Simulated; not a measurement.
# MnO, PBE: a self-consistent calculation at fixed positions

Program: an electronic-structure code (development build), plane waves with its own PAW datasets. The cell is a known structure type with other elements put in, at an estimated volume. It was generated, and needn't be a real material.

## Input

Lengths are in Å, energies in eV and positions fractional. Keys for the starting density, mixing and convergence are left out.

```yaml
crystal:
  lattice:
    - [0.0, 2.38093007, 2.38093007]
    - [2.38093007, 0.0, 2.38093007]
    - [2.38093007, 2.38093007, 0.0]
  atoms:
    - { symbol: Mn, position: [0.0, 0.0, 0.0], spin: 5.0 }
    - { symbol: O, position: [0.25, 0.25, 0.25] }
kpoints:
  mp_grid: { grid: [7, 7, 7], shift: [0.0, 0.0, 0.0] }
magnetization:
  spin_polarized: true
scf:
  occupations: { method: fermi_dirac }
hamiltonian:
  pseudopotentials: { kind: paw }
  xc: pbe
basis:
  ecutwfc: 420
```

## Result

- Free energy: -4466.1950 eV per cell, -2233.0975 eV per atom (its zero depends on the PAW datasets)
- Energy extrapolated to zero smearing: -4466.1850 eV per cell
- Valence electrons: 21
- k-points at the start of the run: 20
- Spin: collinear
- Total spin moment of the cell: about 4.9 μB

Electrons near each atom are the smooth valence density's integral over a sphere (radii in Å: Mn 1.40, O 0.95). The spheres may overlap, only waves up to 11 Å⁻¹ are summed, and the values aren't ionic charges. The spin moments are the program's own, from other spheres that don't overlap.

| Atom | Electrons | Spin moment, μB |
|---|---|---|
| Mn 1 | 14.34 | 3.92 |
| O 2 | 5.69 | 0.22 |

Long-wave Fourier components of the smooth valence density, as its integral over the cell times exp(-iG·r), in electrons:

| h k l | d, Å | Re | Im |
|---|---|---|---|
| 0 0 1 | 2.749 | 9.80 | -4.26 |
| 0 1 0 | 2.749 | 9.80 | -4.26 |
| 1 0 0 | 2.749 | 9.80 | -4.26 |
| 1 1 1 | 2.749 | 9.80 | 4.26 |
| 0 1 1 | 2.381 | 5.15 | 0.00 |
| 1 0 1 | 2.381 | 5.15 | 0.00 |
| 1 1 0 | 2.381 | 5.15 | 0.00 |
| 0 1 -1 | 1.684 | 8.51 | 0.00 |
| 1 0 -1 | 1.684 | 8.51 | 0.00 |
| 1 1 2 | 1.684 | 8.51 | 0.00 |
| 1 -1 0 | 1.684 | 8.51 | 0.00 |
| 1 2 1 | 1.684 | 8.51 | 0.00 |
| 2 1 1 | 1.684 | 8.51 | 0.00 |
| 0 1 2 | 1.436 | 4.93 | 1.59 |

This state isn't known to be the ground state.
